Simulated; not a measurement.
# K2ZrScSe4, r2SCAN: a self-consistent calculation at fixed positions

Program: an electronic-structure code (development build), plane waves with its own PAW datasets. The cell is a crystal's, with a point defect. It was generated, and needn't be a real material.

## Input

Lengths are in Å, energies in eV and positions fractional. Keys for the starting density, mixing and convergence are left out.

```yaml
crystal:
  lattice:
    - [5.696132, 3.291012, 0.025679]
    - [-1.916231, 3.321358, 0.013413]
    - [0.020412, -2.173026, 7.252739]
  atoms:
    - { symbol: K, position: [0.000383, 0.994709, 0.005355] }
    - { symbol: K, position: [0.502882, 0.494202, 0.996485] }
    - { symbol: Zr, position: [0.250718, 0.767095, 0.493218] }
    - { symbol: Sc, position: [0.749083, 0.231962, 0.49697] }
    - { symbol: Se, position: [0.115861, 0.334865, 0.686719] }
    - { symbol: Se, position: [0.614156, 0.871142, 0.6894] }
    - { symbol: Se, position: [0.376717, 0.135167, 0.305887] }
    - { symbol: Se, position: [0.875771, 0.618817, 0.303336] }
kpoints:
  mp_grid: { grid: [3, 5, 3], shift: [0.5, 0.5, 0.0] }
magnetization:
  spin_polarized: false
scf:
  occupations: { method: fermi_dirac }
  lower_state_search: "off"
hamiltonian:
  pseudopotentials: { kind: paw }
  xc: r2scan
basis:
  ecutwfc: 500
```

## Result

- Free energy: -31345.6038 eV per cell, -3918.2005 eV per atom (its zero depends on the PAW datasets)
- Energy extrapolated to zero smearing: -31345.5402 eV per cell
- Valence electrons: 105
- k-points at the start of the run: 23
- Spin: not polarised

Electrons near each atom are the smooth valence density's integral over a sphere (radii in Å: K 1.40, Zr 1.40, Sc 1.40, Se 1.40). The spheres may overlap, only waves up to 11 Å⁻¹ are summed, and the values aren't ionic charges.

| Atom | Electrons |
|---|---|
| K 1 | 7.92 |
| K 2 | 7.93 |
| Zr 3 | 10.21 |
| Sc 4 | 9.76 |
| Se 5 | 15.33 |
| Se 6 | 15.33 |
| Se 7 | 15.38 |
| Se 8 | 15.32 |

Long-wave Fourier components of the smooth valence density, as its integral over the cell times exp(-iG·r), in electrons:

| h k l | d, Å | Re | Im |
|---|---|---|---|
| 0 0 1 | 7.263 | -25.7 | -1.20 |
| 1 0 0 | 6.512 | -0.26 | -0.45 |
| 1 0 -1 | 5.231 | 0.19 | 1.32 |
| 1 0 1 | 4.540 | 0.08 | 0.02 |
| 0 1 0 | 3.714 | 2.98 | -2.68 |
| 0 1 -1 | 3.701 | -3.12 | -1.37 |
| 0 0 2 | 3.632 | -10.5 | -0.94 |
| 1 0 -2 | 3.382 | -0.17 | 1.04 |
| 1 -1 0 | 3.275 | -0.44 | -0.65 |
| 1 1 -1 | 3.271 | 9.45 | 1.36 |
| 2 0 0 | 3.256 | 0.94 | -0.05 |
| 1 1 0 | 3.179 | -21.5 | -3.74 |
| 1 -1 1 | 3.167 | -19.6 | 0.37 |
| 2 0 -1 | 3.142 | -20.0 | -1.92 |

This state isn't known to be the ground state.
